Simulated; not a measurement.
# Ho2B2Cl2, a composed functional: a self-consistent calculation at fixed positions

Program: an electronic-structure code (development build), plane waves with its own PAW datasets. The cell is a known structure type with other elements put in, at an estimated volume. It was generated, and needn't be a real material.

## Input

Lengths are in Å, energies in eV and positions fractional. Keys for the starting density, mixing and convergence are left out.

```yaml
crystal:
  lattice:
    - [3.843831, 0.0, 0.0]
    - [0.0, 3.843831, 0.0]
    - [0.0, 0.0, 6.518617]
  atoms:
    - { symbol: Ho, position: [0.0, 0.5, 0.17] }
    - { symbol: Ho, position: [0.5, 0.0, 0.83] }
    - { symbol: B, position: [0.0, 0.0, 0.0] }
    - { symbol: B, position: [0.5, 0.5, 0.0] }
    - { symbol: Cl, position: [0.0, 0.5, 0.63] }
    - { symbol: Cl, position: [0.5, 0.0, 0.37] }
kpoints:
  mp_grid: { grid: [5, 5, 3], shift: [0.5, 0.5, 0.5] }
magnetization:
  spin_polarized: false
scf:
  occupations: { method: fermi_dirac, width: 0.055 }
  lower_state_search: "off"
hamiltonian:
  pseudopotentials: { kind: paw }
  xc:
    exchange: { pbe: { weight: 1.0, kappa: 0.897, mu: 0.1562 } }
    correlation: pbesol
basis:
  ecutwfc: 420
```

## Result

- Free energy: -24946.6955 eV per cell, -4157.7826 eV per atom (its zero depends on the PAW datasets)
- Energy extrapolated to zero smearing: -24946.4967 eV per cell
- Valence electrons: 62
- k-points at the start of the run: 12
- Spin: not polarised

Electrons near each atom are the smooth valence density's integral over a sphere (radii in Å: Ho 1.40, B 1.15, Cl 1.28). The spheres may overlap, only waves up to 11 Å⁻¹ are summed, and the values aren't ionic charges.

| Atom | Electrons |
|---|---|
| Ho 1 | 19.46 |
| Ho 2 | 19.46 |
| B 3 | 2.93 |
| B 4 | 2.93 |
| Cl 5 | 6.20 |
| Cl 6 | 6.20 |

Long-wave Fourier components of the smooth valence density, as its integral over the cell times exp(-iG·r), in electrons:

| h k l | d, Å | Re | Im |
|---|---|---|---|
| 0 0 1 | 6.519 | 15.1 | 0.00 |
| 0 1 1 | 3.311 | 0.00 | 19.5 |
| 0 1 -1 | 3.311 | 0.00 | -19.5 |
| 1 0 1 | 3.311 | 0.00 | -19.5 |
| 1 0 -1 | 3.311 | 0.00 | 19.5 |
| 0 0 2 | 3.259 | -12.3 | 0.00 |
| 1 1 0 | 2.718 | -28.9 | 0.00 |
| 1 -1 0 | 2.718 | -28.9 | 0.00 |
| 1 1 1 | 2.509 | -5.91 | 0.00 |
| 1 1 -1 | 2.509 | -5.91 | 0.00 |
| 1 -1 1 | 2.509 | -5.91 | 0.00 |
| 1 -1 -1 | 2.509 | -5.91 | 0.00 |
| 0 1 2 | 2.486 | 0.00 | 24.9 |
| 0 1 -2 | 2.486 | 0.00 | -24.9 |

This state isn't known to be the ground state.
